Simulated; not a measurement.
# Se2CrCsBe, PBE: a self-consistent calculation at fixed positions

Program: an electronic-structure code (development build), plane waves with its own PAW datasets. The cell is a crystal's, with a point defect. It was generated, and needn't be a real material.

## Input

Lengths are in Å, energies in eV and positions fractional. Keys for the starting density, mixing and convergence are left out.

```yaml
crystal:
  lattice:
    - [0.017081, 3.998523, 0.003932]
    - [3.480466, -1.984467, -0.001809]
    - [-1.153144, 1.98669, -7.817746]
  atoms:
    - { symbol: Se, position: [0.774702, 0.723839, 0.183063] }
    - { symbol: Se, position: [0.220212, 0.264241, 0.819149] }
    - { symbol: Cr, position: [0.50295, 0.007438, 0.001294] }
    - { symbol: Cs, position: [0.994064, 0.508901, 0.497397] }
    - { symbol: Be, position: [0.110952, 0.320792, 0.071828] }
kpoints:
  mp_grid: { grid: [5, 5, 3], shift: [0.0, 0.0, 0.0] }
magnetization:
  spin_polarized: false
scf:
  occupations: { method: fermi_dirac, width: 0.1345 }
  lower_state_search: "off"
hamiltonian:
  pseudopotentials: { kind: paw }
  xc: pbe
basis:
  ecutwfc: 420
```

## Result

- Free energy: -20080.2629 eV per cell, -4016.0526 eV per atom (its zero depends on the PAW datasets)
- Energy extrapolated to zero smearing: -20080.1373 eV per cell
- Valence electrons: 57
- k-points at the start of the run: 38
- Spin: not polarised

Electrons near each atom are the smooth valence density's integral over a sphere (radii in Å: Se 1.40, Cr 1.40, Cs 1.40, Be 1.31). The spheres may overlap, only waves up to 11 Å⁻¹ are summed, and the values aren't ionic charges.

| Atom | Electrons |
|---|---|
| Se 1 | 15.11 |
| Se 2 | 15.20 |
| Cr 3 | 13.28 |
| Cs 4 | 6.72 |
| Be 5 | 2.52 |

Long-wave Fourier components of the smooth valence density, as its integral over the cell times exp(-iG·r), in electrons:

| h k l | d, Å | Re | Im |
|---|---|---|---|
| 0 0 1 | 7.820 | 19.7 | -1.01 |
| 0 0 2 | 3.910 | -0.61 | -0.51 |
| 0 1 0 | 3.451 | 3.11 | -1.13 |
| 1 0 0 | 3.445 | -1.77 | -0.11 |
| 1 -1 1 | 3.419 | -2.90 | 0.73 |
| 0 1 -1 | 3.344 | -8.53 | -2.41 |
| 1 0 1 | 3.337 | 9.18 | -0.38 |
| 1 -1 0 | 3.317 | 8.79 | -0.39 |
| 0 1 1 | 2.999 | 30.5 | -0.58 |
| 1 0 -1 | 2.996 | -29.8 | -0.61 |
| 1 -1 2 | 2.975 | -30.2 | 0.51 |
| 0 1 -2 | 2.800 | -7.15 | -1.20 |
| 1 0 2 | 2.794 | 6.72 | 0.07 |
| 1 -1 -1 | 2.785 | 7.25 | 0.12 |

This state isn't known to be the ground state.
